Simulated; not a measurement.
# YVK2Br6, PBE +U: a self-consistent calculation at fixed positions

Program: an electronic-structure code (development build), plane waves with its own PAW datasets. The cell is a crystal's, with a point defect. It was generated, and needn't be a real material.

## Input

Lengths are in Å, energies in eV and positions fractional. Keys for the starting density, mixing and convergence are left out.

```yaml
crystal:
  lattice:
    - [3.986919, 6.719484, -0.058069]
    - [-3.502428, 6.439763, 0.151612]
    - [-0.175057, 0.045089, 6.244653]
  symmetry: { detect: false, time_reversal: true }
  atoms:
    - { symbol: "Y", position: [0.998834, 0.002741, 0.98787] }
    - { symbol: V, position: [0.008357, 0.979085, 0.496869], spin: 2.0 }
    - { symbol: K, position: [0.332739, 0.340352, 0.751601] }
    - { symbol: K, position: [0.671481, 0.675391, 0.252088] }
    - { symbol: Br, position: [0.168173, 0.157268, 0.259907] }
    - { symbol: Br, position: [0.850503, 0.308338, 0.758885] }
    - { symbol: Br, position: [0.696379, 0.143834, 0.245814] }
    - { symbol: Br, position: [0.830221, 0.846664, 0.744543] }
    - { symbol: Br, position: [0.177236, 0.674703, 0.259482] }
    - { symbol: Br, position: [0.315276, 0.837377, 0.750351] }
kpoints:
  mp_grid: { grid: [3, 3, 3], shift: [0.0, 0.0, 0.5] }
magnetization:
  spin_polarized: true
scf:
  occupations: { method: fermi_dirac }
  lower_state_search: "off"
hamiltonian:
  pseudopotentials: { kind: paw }
  xc: pbe
  hubbard:
    projectors: all-electron-ortho-atomic
    sites: [{ l: d, u_eff: 3.73, site: 1 }]
total_charge: 2
basis:
  ecutwfc: 420
```

## Result

- Free energy: -26557.3784 eV per cell, -2655.7378 eV per atom (its zero depends on the PAW datasets)
- Energy extrapolated to zero smearing: -26557.3783 eV per cell
- Valence electrons: 82
- k-points at the start of the run: 14
- Spin: collinear
- Total spin moment of the cell: about 2.0 μB

Electrons near each atom are the smooth valence density's integral over a sphere (radii in Å: Y 1.40, V 1.40, K 1.40, Br 1.40). The spheres may overlap, only waves up to 11 Å⁻¹ are summed, and the values aren't ionic charges. The spin moments are the program's own, from other spheres that don't overlap.

| Atom | Electrons | Spin moment, μB |
|---|---|---|
| Y 1 | 9.25 | 0.00 |
| V 2 | 11.81 | 1.86 |
| K 3 | 7.75 | 0.00 |
| K 4 | 7.75 | 0.00 |
| Br 5 | 6.07 | -0.03 |
| Br 6 | 6.24 | -0.01 |
| Br 7 | 6.12 | -0.02 |
| Br 8 | 6.12 | -0.02 |
| Br 9 | 6.15 | -0.02 |
| Br 10 | 6.12 | -0.02 |

Eigenvalues of the Hubbard occupation matrices (spin up; spin down):

- V 2 3d: 0.10 0.31 0.36 0.98 1.00; 0.05 0.06 0.07 0.21 0.23

Long-wave Fourier components of the smooth valence density, as its integral over the cell times exp(-iG·r), in electrons:

| h k l | d, Å | Re | Im |
|---|---|---|---|
| 1 0 0 | 6.708 | 20.7 | -0.81 |
| 1 1 0 | 6.565 | 20.4 | 1.25 |
| 0 1 0 | 6.291 | 21.0 | 1.75 |
| 0 0 1 | 6.237 | -2.97 | 0.42 |
| 1 0 -1 | 4.667 | -6.82 | 0.61 |
| 1 1 1 | 4.562 | -6.39 | 0.09 |
| 0 1 1 | 4.559 | 1.87 | -2.19 |
| 1 1 -1 | 4.483 | 1.73 | -2.06 |
| 1 0 1 | 4.475 | 1.16 | 1.71 |
| 0 1 -1 | 4.309 | -7.34 | -1.95 |
| 2 1 0 | 3.905 | 20.2 | -1.55 |
| 1 -1 0 | 3.732 | 20.0 | 0.86 |
| 1 2 0 | 3.658 | 19.5 | 1.08 |
| 2 0 0 | 3.354 | -2.88 | 0.22 |

This state isn't known to be the ground state.
